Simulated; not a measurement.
# La4As4Si4, r2SCAN: a self-consistent calculation at fixed positions

Program: an electronic-structure code (development build), plane waves with its own PAW datasets. The cell is a known structure type with other elements put in, at an estimated volume. It was generated, and needn't be a real material.

## Input

Lengths are in Å, energies in eV and positions fractional. Keys for the starting density, mixing and convergence are left out.

```yaml
crystal:
  lattice:
    - [7.171443, 0.0, 0.0]
    - [0.0, 3.818564, 0.0]
    - [0.0, 0.0, 9.425825]
  atoms:
    - { symbol: La, position: [0.22219, 0.25, 0.34357] }
    - { symbol: La, position: [0.27781, 0.75, 0.84357] }
    - { symbol: La, position: [0.72219, 0.25, 0.15643] }
    - { symbol: La, position: [0.77781, 0.75, 0.65643] }
    - { symbol: As, position: [0.08944, 0.25, 0.03845] }
    - { symbol: As, position: [0.41056, 0.75, 0.53845] }
    - { symbol: As, position: [0.58944, 0.25, 0.46155] }
    - { symbol: As, position: [0.91056, 0.75, 0.96155] }
    - { symbol: Si, position: [0.09344, 0.25, 0.65021] }
    - { symbol: Si, position: [0.40656, 0.75, 0.15021] }
    - { symbol: Si, position: [0.59344, 0.25, 0.84979] }
    - { symbol: Si, position: [0.90656, 0.75, 0.34979] }
kpoints:
  mp_grid: { grid: [3, 5, 2], shift: [0.0, 0.5, 0.0] }
magnetization:
  spin_polarized: false
scf:
  occupations: { method: fermi_dirac, width: 0.0106 }
  lower_state_search: "off"
hamiltonian:
  pseudopotentials: { kind: paw }
  xc: r2scan
basis:
  ecutwfc: 500
```

## Result

- Free energy: -47074.7946 eV per cell, -3922.8995 eV per atom (its zero depends on the PAW datasets)
- Energy extrapolated to zero smearing: -47074.7918 eV per cell
- Valence electrons: 120
- k-points at the start of the run: 12
- Spin: not polarised

Electrons near each atom are the smooth valence density's integral over a sphere (radii in Å: La 1.40, As 1.40, Si 1.40). The spheres may overlap, only waves up to 11 Å⁻¹ are summed, and the values aren't ionic charges.

| Atom | Electrons |
|---|---|
| La 1 | 8.43 |
| La 2 | 8.43 |
| La 3 | 8.43 |
| La 4 | 8.43 |
| As 5 | 14.35 |
| As 6 | 14.35 |
| As 7 | 14.35 |
| As 8 | 14.35 |
| Si 9 | 3.17 |
| Si 10 | 3.17 |
| Si 11 | 3.17 |
| Si 12 | 3.17 |

Long-wave Fourier components of the smooth valence density, as its integral over the cell times exp(-iG·r), in electrons:

| h k l | d, Å | Re | Im |
|---|---|---|---|
| 1 0 1 | 5.707 | 34.7 | 0.00 |
| 1 0 -1 | 5.707 | 34.7 | 0.00 |
| 0 0 2 | 4.713 | 30.4 | 0.00 |
| 1 0 2 | 3.938 | 5.90 | 0.00 |
| 1 0 -2 | 3.938 | -5.90 | 0.00 |
| 2 0 0 | 3.586 | 2.10 | 0.00 |
| 0 1 1 | 3.539 | -22.7 | 0.00 |
| 0 1 -1 | 3.539 | 22.7 | 0.00 |
| 2 0 1 | 3.351 | -10.4 | 0.00 |
| 2 0 -1 | 3.351 | 10.4 | 0.00 |
| 1 1 1 | 3.174 | -10.6 | 0.00 |
| 1 1 -1 | 3.174 | -10.6 | 0.00 |
| 1 -1 1 | 3.174 | 10.6 | 0.00 |
| 1 -1 -1 | 3.174 | 10.6 | 0.00 |

This state isn't known to be the ground state.
